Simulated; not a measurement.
# Na4Ag2Sb2, a composed functional: a self-consistent calculation at fixed positions

Program: an electronic-structure code (development build), plane waves with its own PAW datasets. The cell is a known structure type with other elements put in, then strained and with its atoms displaced. It was generated, and needn't be a real material.

## Input

Lengths are in Å, energies in eV and positions fractional. Keys for the starting density, mixing and convergence are left out.

```yaml
crystal:
  lattice:
    - [4.34496, 3.839389, -0.075943]
    - [4.472735, -3.99199, 0.002819]
    - [0.046503, 0.059821, -5.890856]
  atoms:
    - { symbol: Na, position: [0.68365, 0.958131, 0.689876] }
    - { symbol: Na, position: [0.335133, 0.010011, 0.198632] }
    - { symbol: Na, position: [0.966477, 0.665497, 0.280404] }
    - { symbol: Na, position: [0.998597, 0.306284, 0.804879] }
    - { symbol: Ag, position: [0.519278, 0.491576, 0.993519] }
    - { symbol: Ag, position: [0.499277, 0.496111, 0.514358] }
    - { symbol: Sb, position: [0.218088, 0.822809, 0.749021] }
    - { symbol: Sb, position: [0.81644, 0.223713, 0.243121] }
kpoints:
  mp_grid: { grid: [3, 3, 3], shift: [0.0, 0.0, 0.0] }
magnetization:
  spin_polarized: false
scf:
  occupations: { method: gaussian, width: 0.0129 }
  lower_state_search: "off"
hamiltonian:
  pseudopotentials: { kind: paw }
  xc: { exchange: { b88: 0.29, pbe: 0.71 }, correlation: pbesol }
basis:
  ecutwfc: 420
```

## Result

- Free energy: -34167.6902 eV per cell, -4270.9613 eV per atom (its zero depends on the PAW datasets)
- Energy extrapolated to zero smearing: -34167.6902 eV per cell
- Valence electrons: 104
- k-points at the start of the run: 14
- Spin: not polarised

Electrons near each atom are the smooth valence density's integral over a sphere (radii in Å: Na 1.40, Ag 1.40, Sb 1.40). The spheres may overlap, only waves up to 11 Å⁻¹ are summed, and the values aren't ionic charges.

| Atom | Electrons |
|---|---|
| Na 1 | 8.30 |
| Na 2 | 8.28 |
| Na 3 | 8.28 |
| Na 4 | 8.31 |
| Ag 5 | 18.06 |
| Ag 6 | 18.06 |
| Sb 7 | 13.20 |
| Sb 8 | 13.24 |

Long-wave Fourier components of the smooth valence density, as the integral over the cell of the density times exp(-iG·r), in electrons:

| h k l | d, Å | Re | Im |
|---|---|---|---|
| 0 1 0 | 5.953 | -17.1 | -1.48 |
| 0 0 1 | 5.889 | 1.32 | 1.75 |
| 1 0 0 | 5.756 | -17.3 | 3.29 |
| 1 1 0 | 4.407 | 36.7 | -8.35 |
| 0 1 -1 | 4.196 | 10.1 | -7.48 |
| 0 1 1 | 4.178 | -10.9 | -3.37 |
| 1 0 1 | 4.171 | 11.6 | -6.05 |
| 1 0 -1 | 4.064 | -8.77 | 1.24 |
| 1 -1 0 | 3.913 | 2.31 | -2.95 |
| 1 1 1 | 3.557 | 1.64 | -4.67 |
| 1 1 -1 | 3.500 | 0.08 | -12.4 |
| 1 -1 1 | 3.291 | -14.7 | 1.15 |
| 1 -1 -1 | 3.229 | 11.8 | -6.77 |
| 0 2 0 | 2.977 | 15.4 | 7.11 |

This state isn't known to be the ground state.
